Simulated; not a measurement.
# Pb2Cd6, a composed functional: a self-consistent calculation at fixed positions

Program: an electronic-structure code (development build), plane waves with its own PAW datasets. The cell is a known structure type with other elements put in, at an estimated volume, with no exact symmetry. It was generated, and needn't be a real material.

## Input

Lengths are in Å, energies in eV and positions fractional. Keys for the starting density, mixing and convergence are left out.

```yaml
crystal:
  lattice:
    - [3.73779544, 0.00305691, -0.03791032]
    - [1.86397175, -5.8308066, 0.02950481]
    - [0.09520844, 0.07553356, -9.3344751]
  atoms:
    - { symbol: Pb, position: [0.738757, 0.507868, 0.745018] }
    - { symbol: Pb, position: [0.264697, 0.490026, 0.241955] }
    - { symbol: Cd, position: [0.414917, 0.132886, 0.745459] }
    - { symbol: Cd, position: [0.578614, 0.845415, 0.246249] }
    - { symbol: Cd, position: [0.126008, 0.733952, 0.947228] }
    - { symbol: Cd, position: [0.83986, 0.261561, 0.440696] }
    - { symbol: Cd, position: [0.860711, 0.257455, 0.061085] }
    - { symbol: Cd, position: [0.147386, 0.723945, 0.551735] }
kpoints:
  mp_grid: { grid: [5, 3, 2], shift: [0.5, 0.5, 0.5] }
magnetization:
  spin_polarized: false
scf:
  occupations: { method: fermi_dirac }
  lower_state_search: "off"
hamiltonian:
  pseudopotentials: { kind: paw }
  xc:
    exchange: { pbe: { weight: 1.0, kappa: 1.015, mu: 0.1775 } }
    correlation: lyp
basis:
  ecutwfc: 420
```

## Result

- Free energy: -72960.2076 eV per cell, -9120.0260 eV per atom (its zero depends on the PAW datasets)
- Energy extrapolated to zero smearing: -72960.1429 eV per cell
- Valence electrons: 148
- k-points at the start of the run: 15
- Spin: not polarised

Electrons near each atom are the smooth valence density's integral over a sphere (radii in Å: Pb 1.40, Cd 1.40). The spheres may overlap, only waves up to 11 Å⁻¹ are summed, and the values aren't ionic charges.

| Atom | Electrons |
|---|---|
| Pb 1 | 12.18 |
| Pb 2 | 12.23 |
| Cd 3 | 18.72 |
| Cd 4 | 18.76 |
| Cd 5 | 18.72 |
| Cd 6 | 18.71 |
| Cd 7 | 18.74 |
| Cd 8 | 18.73 |

Long-wave Fourier components of the smooth valence density, as its integral over the cell times exp(-iG·r), in electrons:

| h k l | d, Å | Re | Im |
|---|---|---|---|
| 0 0 1 | 9.332 | 0.04 | -1.77 |
| 0 1 0 | 5.832 | -7.90 | 1.08 |
| 0 1 -1 | 4.982 | -0.91 | -0.32 |
| 0 1 1 | 4.910 | 3.13 | 1.89 |
| 0 0 2 | 4.666 | -3.53 | -3.55 |
| 0 1 -2 | 3.673 | -4.65 | -0.17 |
| 0 1 2 | 3.615 | -5.83 | 1.39 |
| 1 0 0 | 3.560 | 9.58 | 0.99 |
| 1 1 0 | 3.558 | 15.7 | 0.89 |
| 1 0 1 | 3.354 | 15.9 | 0.09 |
| 1 1 1 | 3.340 | -9.55 | -3.08 |
| 1 1 -1 | 3.308 | 6.37 | 3.02 |
| 1 0 -1 | 3.300 | -10.4 | -0.43 |
| 0 0 3 | 3.111 | -0.88 | -2.05 |

This state isn't known to be the ground state.
